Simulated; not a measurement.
# Na8O16Cr4, revPBE: a self-consistent calculation at fixed positions

Program: an electronic-structure code (development build), plane waves with its own PAW datasets. The cell is a slab in vacuum. It was generated, and needn't be a real material.

## Input

Lengths are in Å, energies in eV and positions fractional. Keys for the starting density, mixing and convergence are left out.

```yaml
crystal:
  lattice:
    - [5.665955, 0.0, 0.0]
    - [-2.562483, -5.052421, 0.0]
    - [0.0, 0.0, 24.18378]
  atoms:
    - { symbol: Na, position: [0.858269, 0.254509, 0.263679] }
    - { symbol: Na, position: [0.940414, 0.304904, 0.552766] }
    - { symbol: Na, position: [0.215595, 0.835767, 0.11935] }
    - { symbol: Na, position: [0.280304, 0.891971, 0.411659] }
    - { symbol: O, position: [0.87499, 0.781733, 0.264094] }
    - { symbol: O, position: [0.937759, 0.839493, 0.554916] }
    - { symbol: O, position: [0.203509, 0.279232, 0.120925] }
    - { symbol: O, position: [0.286757, 0.362097, 0.407599] }
    - { symbol: O, position: [0.756289, 0.846294, 0.11813] }
    - { symbol: O, position: [0.803351, 0.883079, 0.408435] }
    - { symbol: O, position: [0.337257, 0.244516, 0.261594] }
    - { symbol: O, position: [0.392912, 0.30032, 0.553314] }
    - { symbol: O, position: [0.789713, 0.29295, 0.174705] }
    - { symbol: O, position: [0.863494, 0.348144, 0.463911] }
    - { symbol: O, position: [0.236918, 0.755895, 0.026169] }
    - { symbol: O, position: [0.323982, 0.807932, 0.318674] }
    - { symbol: O, position: [0.301458, 0.792684, 0.208459] }
    - { symbol: O, position: [0.361791, 0.856552, 0.498915] }
    - { symbol: O, position: [0.76766, 0.265681, 0.062154] }
    - { symbol: O, position: [0.834181, 0.327874, 0.353047] }
    - { symbol: Na, position: [0.512961, 0.508223, 0.044427] }
    - { symbol: Na, position: [0.567467, 0.566734, 0.335101] }
    - { symbol: Na, position: [0.540521, 0.537543, 0.190565] }
    - { symbol: Na, position: [0.614173, 0.602881, 0.478707] }
    - { symbol: Cr, position: [0.197181, 0.904097, 0.262528] }
    - { symbol: Cr, position: [0.27193, 0.964972, 0.554344] }
    - { symbol: Cr, position: [0.868408, 0.16969, 0.117175] }
    - { symbol: Cr, position: [0.956592, 0.240551, 0.409941] }
kpoints:
  mp_grid: { grid: [4, 4, 1], shift: [0.0, 0.0, 0.0] }
magnetization:
  spin_polarized: false
scf:
  occupations: { method: fermi_dirac }
  lower_state_search: "off"
hamiltonian:
  pseudopotentials: { kind: paw }
  xc: revpbe
basis:
  ecutwfc: 420
```

## Result

- Free energy: -34538.3558 eV per cell, -1233.5127 eV per atom (its zero depends on the PAW datasets)
- Energy extrapolated to zero smearing: -34538.1448 eV per cell
- Valence electrons: 224
- k-points at the start of the run: 10
- Spin: not polarised

Electrons near each atom are the smooth valence density's integral over a sphere (radii in Å: Na 1.40, O 0.95, Cr 1.40). The spheres may overlap, only waves up to 11 Å⁻¹ are summed, and the values aren't ionic charges.

| Atom | Electrons |
|---|---|
| Na 1 | 8.32 |
| Na 2 | 8.21 |
| Na 3 | 8.29 |
| Na 4 | 8.30 |
| O 5 | 5.72 |
| O 6 | 5.61 |
| O 7 | 5.64 |
| O 8 | 5.68 |
| O 9 | 5.71 |
| O 10 | 5.59 |
| O 11 | 5.64 |
| O 12 | 5.61 |
| O 13 | 5.66 |
| O 14 | 5.73 |
| O 15 | 5.26 |
| O 16 | 5.62 |
| O 17 | 5.66 |
| O 18 | 5.68 |
| O 19 | 5.65 |
| O 20 | 5.62 |
| Na 21 | 8.17 |
| Na 22 | 8.36 |
| Na 23 | 8.34 |
| Na 24 | 8.34 |
| Cr 25 | 16.22 |
| Cr 26 | 15.42 |
| Cr 27 | 16.46 |
| Cr 28 | 16.06 |

Long-wave Fourier components of the smooth valence density, as its integral over the cell times exp(-iG·r), in electrons:

| h k l | d, Å | Re | Im |
|---|---|---|---|
| 0 0 1 | 24.184 | -43.1 | -111 |
| 0 0 2 | 12.092 | 22.3 | -20.4 |
| 0 0 3 | 8.061 | -28.6 | -12.2 |
| 0 0 4 | 6.046 | 1.09 | -26.5 |
| 1 0 0 | 5.053 | 10.5 | -8.52 |
| 0 1 0 | 5.052 | 10.3 | -7.90 |
| 1 0 1 | 4.946 | -4.83 | 4.12 |
| 1 0 -1 | 4.946 | -9.54 | 14.5 |
| 0 1 1 | 4.946 | -10.6 | 1.04 |
| 0 1 -1 | 4.946 | -5.87 | 4.51 |
| 0 0 5 | 4.837 | -6.57 | 3.45 |
| 1 -1 0 | 4.828 | -11.2 | -1.08 |
| 1 -1 1 | 4.734 | 5.23 | 14.5 |
| 1 -1 -1 | 4.734 | -6.01 | 3.11 |

This state isn't known to be the ground state.
